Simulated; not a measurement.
# Mo4Se8Ga, r2SCAN: a self-consistent calculation at fixed positions

Program: an electronic-structure code (development build), plane waves with its own PAW datasets. The cell is strained, with displaced atoms. It was generated, and needn't be a real material.

## Input

Lengths are in Å, energies in eV and positions fractional. Keys for the starting density, mixing and convergence are left out.

```yaml
crystal:
  lattice:
    - [0.185165, 5.051172, 5.433091]
    - [5.340791, 0.083891, 5.534366]
    - [5.203104, 5.01476, 0.221577]
  atoms:
    - { symbol: Mo, position: [0.40803, 0.399038, 0.398002] }
    - { symbol: Mo, position: [0.814829, 0.389073, 0.416558] }
    - { symbol: Mo, position: [0.390439, 0.404306, 0.804573] }
    - { symbol: Mo, position: [0.406633, 0.796953, 0.405164] }
    - { symbol: Se, position: [0.646001, 0.637167, 0.636511] }
    - { symbol: Se, position: [0.106392, 0.620193, 0.657543] }
    - { symbol: Se, position: [0.637021, 0.628741, 0.093137] }
    - { symbol: Se, position: [0.634473, 0.093058, 0.627304] }
    - { symbol: Se, position: [0.14735, 0.118565, 0.142604] }
    - { symbol: Se, position: [0.579692, 0.14573, 0.133376] }
    - { symbol: Se, position: [0.135005, 0.140235, 0.595218] }
    - { symbol: Se, position: [0.145365, 0.588149, 0.1289] }
    - { symbol: Ga, position: [0.016641, 0.987606, 0.997174] }
kpoints:
  mp_grid: { grid: [3, 3, 3], shift: [0.0, 0.5, 0.0] }
magnetization:
  spin_polarized: false
scf:
  occupations: { method: gaussian, width: 0.1889 }
  lower_state_search: "off"
hamiltonian:
  pseudopotentials: { kind: paw }
  xc: r2scan
basis:
  ecutwfc: 500
```

## Result

- Free energy: -67492.8398 eV per cell, -5191.7569 eV per atom (its zero depends on the PAW datasets)
- Energy extrapolated to zero smearing: -67492.7690 eV per cell
- Valence electrons: 197
- k-points at the start of the run: 14
- Spin: not polarised

Electrons near each atom are the smooth valence density's integral over a sphere (radii in Å: Mo 1.40, Se 1.40, Ga 1.40). The spheres may overlap, only waves up to 11 Å⁻¹ are summed, and the values aren't ionic charges.

| Atom | Electrons |
|---|---|
| Mo 1 | 12.71 |
| Mo 2 | 12.59 |
| Mo 3 | 12.83 |
| Mo 4 | 12.64 |
| Se 5 | 15.18 |
| Se 6 | 15.43 |
| Se 7 | 15.18 |
| Se 8 | 15.23 |
| Se 9 | 15.11 |
| Se 10 | 15.11 |
| Se 11 | 15.18 |
| Se 12 | 15.14 |
| Ga 13 | 12.09 |

Long-wave Fourier components of the smooth valence density, as the integral over the cell of the density times exp(-iG·r), in electrons:

| h k l | d, Å | Re | Im |
|---|---|---|---|
| 1 1 1 | 6.156 | -12.5 | 10.7 |
| 0 1 0 | 6.023 | -14.9 | -10.5 |
| 1 0 0 | 5.881 | -14.7 | -13.3 |
| 0 0 1 | 5.828 | -12.6 | -7.13 |
| 1 1 0 | 5.364 | 9.57 | -0.42 |
| 0 1 1 | 5.172 | 7.48 | 0.55 |
| 1 0 1 | 4.990 | 9.47 | -1.45 |
| 1 2 1 | 3.842 | 15.7 | -1.54 |
| 2 1 1 | 3.696 | 15.4 | 4.83 |
| 1 0 -1 | 3.615 | 14.8 | -7.01 |
| 0 1 -1 | 3.613 | 14.4 | 5.76 |
| 1 1 2 | 3.606 | 14.7 | -1.17 |
| 1 -1 0 | 3.576 | 14.6 | -1.46 |
| 2 2 1 | 3.282 | 14.4 | 6.57 |

This state isn't known to be the ground state.
